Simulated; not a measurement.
# As6V7, r2SCAN: a self-consistent calculation at fixed positions

Program: an electronic-structure code (development build), plane waves with its own PAW datasets. The cell is a crystal's, with a point defect. It was generated, and needn't be a real material.

## Input

Lengths are in Å, energies in eV and positions fractional. Keys for the starting density, mixing and convergence are left out.

```yaml
crystal:
  lattice:
    - [0.017617, 3.42654, -0.007073]
    - [6.552354, -1.677636, 0.214806]
    - [1.331928, 0.02767, -8.568856]
  atoms:
    - { symbol: As, position: [0.059166, 0.150105, 0.739106] }
    - { symbol: As, position: [0.920969, 0.85581, 0.269924] }
    - { symbol: V, position: [6.2e-05, 0.97776, 0.992765] }
    - { symbol: As, position: [0.830918, 0.63685, 0.652899] }
    - { symbol: As, position: [0.180514, 0.358436, 0.347841] }
    - { symbol: V, position: [0.003577, 0.995947, 0.502297] }
    - { symbol: V, position: [0.446313, 0.882165, 0.734721] }
    - { symbol: V, position: [0.571217, 0.143136, 0.255998] }
    - { symbol: V, position: [0.767904, 0.543571, 0.178609] }
    - { symbol: As, position: [0.353697, 0.731842, 0.984916] }
    - { symbol: As, position: [0.631926, 0.257841, 0.015199] }
    - { symbol: V, position: [0.648773, 0.310128, 0.556911] }
    - { symbol: V, position: [0.336964, 0.696472, 0.440024] }
kpoints:
  mp_grid: { grid: [5, 3, 2], shift: [0.5, 0.0, 0.0] }
magnetization:
  spin_polarized: false
scf:
  occupations: { method: gaussian, width: 0.0119 }
  lower_state_search: "off"
hamiltonian:
  pseudopotentials: { kind: paw }
  xc: r2scan
basis:
  ecutwfc: 500
```

## Result

- Free energy: -49611.8918 eV per cell, -3816.2994 eV per atom (its zero depends on the PAW datasets)
- Energy extrapolated to zero smearing: -49611.8915 eV per cell
- Valence electrons: 181
- k-points at the start of the run: 16
- Spin: not polarised

Electrons near each atom are the smooth valence density's integral over a sphere (radii in Å: As 1.40, V 1.40). The spheres may overlap, only waves up to 11 Å⁻¹ are summed, and the values aren't ionic charges.

| Atom | Electrons |
|---|---|
| As 1 | 14.66 |
| As 2 | 14.90 |
| V 3 | 12.71 |
| As 4 | 14.48 |
| As 5 | 14.82 |
| V 6 | 12.71 |
| V 7 | 12.65 |
| V 8 | 12.84 |
| V 9 | 12.54 |
| As 10 | 14.57 |
| As 11 | 14.50 |
| V 12 | 12.48 |
| V 13 | 12.55 |

Long-wave Fourier components of the smooth valence density, as its integral over the cell times exp(-iG·r), in electrons:

| h k l | d, Å | Re | Im |
|---|---|---|---|
| 0 0 1 | 8.607 | -9.92 | -10.4 |
| 0 1 0 | 6.516 | 16.4 | 3.35 |
| 0 1 1 | 5.529 | 3.16 | 12.5 |
| 0 1 -1 | 4.915 | 11.2 | -8.85 |
| 0 0 2 | 4.304 | 0.87 | -6.90 |
| 0 1 2 | 3.811 | -3.00 | 9.37 |
| 0 1 -2 | 3.405 | -3.44 | -6.19 |
| 1 0 0 | 3.322 | 7.74 | 9.42 |
| 1 -1 0 | 3.306 | 4.39 | -10.7 |
| 0 2 0 | 3.258 | -20.2 | -2.17 |
| 0 2 1 | 3.178 | 9.04 | -6.15 |
| 1 0 1 | 3.137 | -5.67 | 4.11 |
| 1 -1 -1 | 3.113 | -4.86 | -1.93 |
| 1 0 -1 | 3.062 | -14.1 | 3.18 |

This state isn't known to be the ground state.
